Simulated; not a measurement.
# LaFeGe3, a composed functional: a self-consistent calculation at fixed positions

Program: an electronic-structure code (development build), plane waves with its own PAW datasets. The cell is strained, with displaced atoms. It was generated, and needn't be a real material.

## Input

Lengths are in Å, energies in eV and positions fractional. Keys for the starting density, mixing and convergence are left out.

```yaml
crystal:
  lattice:
    - [0.026181, 4.342919, 0.04864]
    - [4.418307, 0.026181, -0.047]
    - [2.275922, 2.128999, -5.168099]
  atoms:
    - { symbol: La, position: [0.004115, 0.015825, 0.998897], spin: 0.0 }
    - { symbol: Fe, position: [0.668114, 0.670525, 0.672245], spin: 4.0 }
    - { symbol: Ge, position: [0.430436, 0.432436, 0.136208], spin: 0.0 }
    - { symbol: Ge, position: [0.762664, 0.275782, 0.473678], spin: 0.0 }
    - { symbol: Ge, position: [0.262564, 0.756943, 0.485827], spin: 0.0 }
kpoints:
  mp_grid: { grid: [5, 5, 4], shift: [0, 0, 0] }
magnetization:
  spin_polarized: true
scf:
  occupations: { method: fermi_dirac }
hamiltonian:
  pseudopotentials: { kind: paw }
  xc: { exchange: pbe, correlation: pbe, exx: { coeff: 0.442 } }
basis:
  ecutwfc: 420
```

## Result

- Free energy: -23626.0899 eV per cell, -4725.2180 eV per atom (its zero depends on the PAW datasets)
- Energy extrapolated to zero smearing: -23626.0873 eV per cell
- Valence electrons: 69
- k-points at the start of the run: 51
- Spin: collinear
- Total spin moment of the cell: about 1.8 μB

Electrons near each atom are the smooth valence density's integral over a sphere (radii in Å: La 1.40, Fe 1.40, Ge 1.40). The spheres may overlap, only waves up to 11 Å⁻¹ are summed, and the values aren't ionic charges. The spin moments are the program's own, from other spheres that don't overlap.

| Atom | Electrons | Spin moment, μB |
|---|---|---|
| La 1 | 8.13 | -0.17 |
| Fe 2 | 15.79 | 2.98 |
| Ge 3 | 13.00 | -0.14 |
| Ge 4 | 12.98 | -0.07 |
| Ge 5 | 13.00 | -0.09 |

Long-wave Fourier components of the smooth valence density, as its integral over the cell times exp(-iG·r), in electrons:

| h k l | d, Å | Re | Im |
|---|---|---|---|
| 0 0 1 | 5.167 | -15.2 | 0.26 |
| 0 1 1 | 4.093 | -11.0 | -6.90 |
| 1 0 0 | 4.035 | -10.7 | 6.56 |
| 0 1 0 | 4.031 | -11.9 | 6.50 |
| 1 0 1 | 3.972 | -10.5 | -6.60 |
| 1 1 1 | 3.116 | 5.92 | -0.15 |
| 1 -1 0 | 3.078 | 5.83 | 0.14 |
| 0 1 2 | 2.745 | 11.8 | 7.58 |
| 1 0 -1 | 2.728 | 10.8 | -8.51 |
| 0 1 -1 | 2.689 | 12.9 | -9.32 |
| 1 -1 -1 | 2.680 | 22.0 | -4.21 |
| 1 0 2 | 2.670 | 9.68 | 7.54 |
| 1 1 0 | 2.669 | 21.0 | -5.80 |
| 1 1 2 | 2.667 | 22.6 | 3.85 |

This state isn't known to be the ground state.
